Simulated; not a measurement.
# Sr2CuO3, ωPBEh: a self-consistent calculation at fixed positions

Program: an electronic-structure code (development build), plane waves with its own PAW datasets. The cell matches entry 2002247 of the Crystallography Open Database, at 1.043 times its volume per atom.

## Input

Lengths are in Å, energies in eV and positions fractional. Keys for the starting density, mixing and convergence are left out.

```yaml
crystal:
  lattice:
    - [0.0, 0.0, 3.534232]
    - [0.0, -3.967264, 0.0]
    - [6.43362, 1.983632, -1.767116]
  atoms:
    - { symbol: Sr, position: [0.3524, 0.8524, 0.7048] }
    - { symbol: Sr, position: [0.6476, 0.1476, 0.2952] }
    - { symbol: Cu, position: [0.0, 0.5, 0.0], spin: 0.7 }
    - { symbol: O, position: [0.154, 0.654, 0.308] }
    - { symbol: O, position: [0.846, 0.346, 0.692] }
    - { symbol: O, position: [0.0, 0.0, 0.0] }
  symmetry: { detect: false, time_reversal: true }
kpoints:
  mp_grid: { grid: [3, 3, 2], shift: [0, 0, 0] }
magnetization:
  spin_polarized: true
scf:
  occupations: { method: fermi_dirac }
hamiltonian:
  pseudopotentials: { kind: paw }
  xc: wpbeh
basis:
  ecutwfc: 420
```

## Result

- Free energy: -15423.8963 eV per cell, -2570.6494 eV per atom (its zero depends on the PAW datasets)
- Energy extrapolated to zero smearing: -15423.8963 eV per cell
- Valence electrons: 57
- k-points at the start of the run: 10
- Spin: collinear
- Total spin moment of the cell: about 1.0 μB

Electrons near each atom are the smooth valence density's integral over a sphere (radii in Å: Sr 1.40, Cu 1.40, O 0.95). The spheres may overlap, only waves up to 11 Å⁻¹ are summed, and the values aren't ionic charges. The spin moments are the program's own, from other spheres that don't overlap.

| Atom | Electrons | Spin moment, μB |
|---|---|---|
| Sr 1 | 8.09 | 0.00 |
| Sr 2 | 8.09 | 0.00 |
| Cu 3 | 18.88 | 0.70 |
| O 4 | 5.66 | 0.09 |
| O 5 | 5.66 | 0.09 |
| O 6 | 5.72 | 0.13 |

Long-wave Fourier components of the smooth valence density, as its integral over the cell times exp(-iG·r), in electrons:

| h k l | d, Å | Re | Im |
|---|---|---|---|
| 0 0 1 | 6.434 | 14.7 | 0.00 |
| 0 1 0 | 3.791 | -9.32 | 0.00 |
| 0 1 -1 | 3.791 | -9.32 | 0.00 |
| 1 0 0 | 3.408 | 19.3 | 0.00 |
| 1 0 -1 | 3.408 | 19.3 | 0.00 |
| 0 0 2 | 3.217 | 3.82 | 0.00 |
| 0 1 1 | 2.912 | -9.36 | 0.00 |
| 0 1 -2 | 2.912 | -9.36 | 0.00 |
| 1 0 1 | 2.728 | 17.5 | 0.00 |
| 1 0 -2 | 2.728 | 17.5 | 0.00 |
| 1 1 -1 | 2.639 | -25.6 | 0.00 |
| 1 -1 0 | 2.639 | -25.6 | 0.00 |
| 1 1 0 | 2.442 | -4.39 | 0.00 |
| 1 1 -2 | 2.442 | -4.39 | 0.00 |

This state isn't known to be the ground state.
